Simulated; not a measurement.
# OCNGeH5, B3LYP5: a self-consistent calculation at fixed positions

Program: an electronic-structure code (development build), plane waves with its own PAW datasets. The system is an isolated atom, molecule or cluster in a periodic box.

## Input

Lengths are in Å, energies in eV and positions fractional. Keys for the starting density, mixing and convergence are left out.

```yaml
crystal:
  lattice:
    - [14.658597, 0.0, 0.0]
    - [0.0, 15.254436, 0.0]
    - [0.0, 0.0, 15.826686]
  atoms:
    - { symbol: O, position: [0.405722514, 0.619205332, 0.426334284] }
    - { symbol: C, position: [0.442748456, 0.539194709, 0.426390729] }
    - { symbol: "N", position: [0.433712125, 0.477710923, 0.498645878] }
    - { symbol: Ge, position: [0.541219433, 0.459305359, 0.542867634] }
    - { symbol: H, position: [0.477881372, 0.513266165, 0.36702618] }
    - { symbol: H, position: [0.396273113, 0.436828958, 0.478873585] }
    - { symbol: H, position: [0.540541714, 0.454581042, 0.63297382] }
    - { symbol: H, position: [0.603726887, 0.543484645, 0.527864773] }
    - { symbol: H, position: [0.57977029, 0.380794668, 0.499401082] }
kpoints:
  mp_grid: { grid: [1, 1, 1], shift: [0, 0, 0] }
magnetization:
  spin_polarized: false
scf:
  occupations: { method: fermi_dirac }
hamiltonian:
  pseudopotentials: { kind: paw }
  xc: b3lyp5
basis:
  ecutwfc: 420
```

## Result

- Free energy: -5582.4048 eV per cell, -620.2672 eV per atom (its zero depends on the PAW datasets)
- Valence electrons: 34
- k-points at the start of the run: 1
- Spin: not polarised

Electrons near each atom are the smooth valence density's integral over a sphere (radii in Å: O 0.95, C 1.06, N 1.02, Ge 1.40, H 0.66). The spheres may overlap, only waves up to 11 Å⁻¹ are summed, and the values aren't ionic charges.

| Atom | Electrons |
|---|---|
| O 1 | 5.71 |
| C 2 | 4.55 |
| N 3 | 5.58 |
| Ge 4 | 14.04 |
| H 5 | 0.82 |
| H 6 | 1.24 |
| H 7 | 0.77 |
| H 8 | 0.67 |
| H 9 | 0.73 |

Long-wave Fourier components of the smooth valence density, as its integral over the cell times exp(-iG·r), in electrons:

| h k l | d, Å | Re | Im |
|---|---|---|---|
| 0 0 1 | 15.827 | -31.3 | -0.72 |
| 0 1 0 | 15.254 | -30.7 | 0.10 |
| 1 0 0 | 14.659 | -30.6 | -2.66 |
| 0 1 1 | 10.983 | 31.6 | 0.31 |
| 0 1 -1 | 10.983 | 24.9 | 0.20 |
| 1 0 1 | 10.755 | 24.7 | 2.58 |
| 1 0 -1 | 10.755 | 31.6 | 2.00 |
| 1 1 0 | 10.570 | 31.1 | 2.29 |
| 1 -1 0 | 10.570 | 24.5 | 1.47 |
| 1 1 1 | 8.790 | -28.5 | -2.95 |
| 1 1 -1 | 8.790 | -28.5 | -1.63 |
| 1 -1 1 | 8.790 | -16.8 | 0.21 |
| 1 -1 -1 | 8.790 | -28.5 | -2.08 |
| 0 0 2 | 7.913 | 24.2 | 0.76 |

This state isn't known to be the ground state.
